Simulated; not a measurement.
# K4Ag2Sb2, r2SCAN: a self-consistent calculation at fixed positions

Program: an electronic-structure code (development build), plane waves with its own PAW datasets. The cell is a known structure type with other elements put in, then strained and with its atoms displaced. It was generated, and needn't be a real material.

## Input

Lengths are in Å, energies in eV and positions fractional. Keys for the starting density, mixing and convergence are left out.

```yaml
crystal:
  lattice:
    - [5.226113, 4.00329, 0.004983]
    - [5.199508, -3.969631, -0.023102]
    - [0.010886, -0.021347, -6.29184]
  atoms:
    - { symbol: K, position: [0.685382, 0.968457, 0.762796] }
    - { symbol: K, position: [0.317341, 0.015562, 0.237412] }
    - { symbol: K, position: [0.977537, 0.665136, 0.25687] }
    - { symbol: K, position: [0.038403, 0.305651, 0.753459] }
    - { symbol: Ag, position: [0.489062, 0.472981, 0.990266] }
    - { symbol: Ag, position: [0.508553, 0.506891, 0.502842] }
    - { symbol: Sb, position: [0.216852, 0.763938, 0.757346] }
    - { symbol: Sb, position: [0.759363, 0.234406, 0.230559] }
kpoints:
  mp_grid: { grid: [3, 3, 3], shift: [0.0, 0.5, 0.5] }
magnetization:
  spin_polarized: false
scf:
  occupations: { method: fermi_dirac }
  lower_state_search: "off"
hamiltonian:
  pseudopotentials: { kind: paw }
  xc: r2scan
basis:
  ecutwfc: 500
```

## Result

- Free energy: -34379.8749 eV per cell, -4297.4844 eV per atom (its zero depends on the PAW datasets)
- Energy extrapolated to zero smearing: -34379.8749 eV per cell
- Valence electrons: 104
- k-points at the start of the run: 14
- Spin: not polarised

Electrons near each atom are the smooth valence density's integral over a sphere (radii in Å: K 1.40, Ag 1.40, Sb 1.40). The spheres may overlap, only waves up to 11 Å⁻¹ are summed, and the values aren't ionic charges.

| Atom | Electrons |
|---|---|
| K 1 | 7.84 |
| K 2 | 7.84 |
| K 3 | 7.84 |
| K 4 | 7.85 |
| Ag 5 | 18.16 |
| Ag 6 | 18.06 |
| Sb 7 | 13.22 |
| Sb 8 | 13.25 |

Long-wave Fourier components of the smooth valence density, as the integral over the cell of the density times exp(-iG·r), in electrons:

| h k l | d, Å | Re | Im |
|---|---|---|---|
| 1 0 0 | 6.353 | -22.1 | -0.69 |
| 0 1 0 | 6.313 | -23.1 | -1.97 |
| 0 0 1 | 6.292 | 3.24 | 1.46 |
| 1 1 0 | 5.213 | 41.4 | 3.63 |
| 1 0 -1 | 4.478 | -13.9 | -1.58 |
| 0 1 1 | 4.473 | -11.6 | -4.90 |
| 1 0 1 | 4.463 | 13.2 | -0.62 |
| 0 1 -1 | 4.440 | 14.6 | -4.19 |
| 1 1 1 | 4.021 | -0.53 | 5.87 |
| 1 1 -1 | 4.007 | 2.55 | 3.61 |
| 1 -1 0 | 3.986 | 1.98 | -2.55 |
| 1 -1 -1 | 3.378 | 14.9 | -4.28 |
| 1 -1 1 | 3.357 | -18.5 | 2.62 |
| 2 1 0 | 3.193 | -36.1 | -1.65 |

This state isn't known to be the ground state.
